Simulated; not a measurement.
# AlBr3, PBE: a self-consistent calculation at fixed positions

Program: an electronic-structure code (development build), plane waves with its own PAW datasets. The system is an isolated atom, molecule or cluster in a periodic box.

## Input

Lengths are in Å, energies in eV and positions fractional. Keys for the starting density, mixing and convergence are left out.

```yaml
crystal:
  lattice:
    - [12.533211, 0.0, 0.0]
    - [0.0, 10.091206, 0.0]
    - [0.0, 0.0, 11.824121]
  atoms:
    - { symbol: Al, position: [0.493038818, 0.496142786, 0.55184194] }
    - { symbol: Br, position: [0.334468398, 0.584592466, 0.643396222] }
    - { symbol: Br, position: [0.665531602, 0.497448099, 0.645473629] }
    - { symbol: Br, position: [0.483207477, 0.415407534, 0.354526371] }
kpoints:
  mp_grid: { grid: [1, 1, 1], shift: [0.0, 0.0, 0.0] }
magnetization:
  spin_polarized: false
scf:
  occupations: { method: fermi_dirac }
  lower_state_search: "off"
hamiltonian:
  pseudopotentials: { kind: paw }
  xc: pbe
basis:
  ecutwfc: 420
```

## Result

- Free energy: -8890.2631 eV per cell, -2222.5658 eV per atom (its zero depends on the PAW datasets)
- Energy extrapolated to zero smearing: -8890.2631 eV per cell
- Valence electrons: 24
- k-points at the start of the run: 1
- Spin: not polarised

Electrons near each atom are the smooth valence density's integral over a sphere (radii in Å: Al 1.40, Br 1.40). The spheres may overlap, only waves up to 11 Å⁻¹ are summed, and the values aren't ionic charges.

| Atom | Electrons |
|---|---|
| Al 1 | 1.80 |
| Br 2 | 6.00 |
| Br 3 | 6.01 |
| Br 4 | 5.99 |

Long-wave Fourier components of the smooth valence density, as its integral over the cell times exp(-iG·r), in electrons:

| h k l | d, Å | Re | Im |
|---|---|---|---|
| 1 0 0 | 12.533 | -15.9 | -0.81 |
| 0 0 1 | 11.824 | -14.6 | 5.96 |
| 0 1 0 | 10.091 | -20.1 | -0.16 |
| 1 0 1 | 8.601 | 9.27 | -0.23 |
| 1 0 -1 | 8.601 | 10.4 | 1.33 |
| 1 1 0 | 7.860 | 15.7 | 1.53 |
| 1 -1 0 | 7.860 | 10.8 | -1.67 |
| 0 1 1 | 7.676 | 7.43 | -5.35 |
| 0 1 -1 | 7.676 | 17.1 | 5.56 |
| 1 1 1 | 6.546 | -5.19 | 2.30 |
| 1 1 -1 | 6.546 | -14.1 | -4.27 |
| 1 -1 1 | 6.546 | -9.27 | -0.36 |
| 1 -1 -1 | 6.546 | -4.20 | 2.24 |
| 2 0 0 | 6.267 | 1.70 | 1.32 |

This state isn't known to be the ground state.
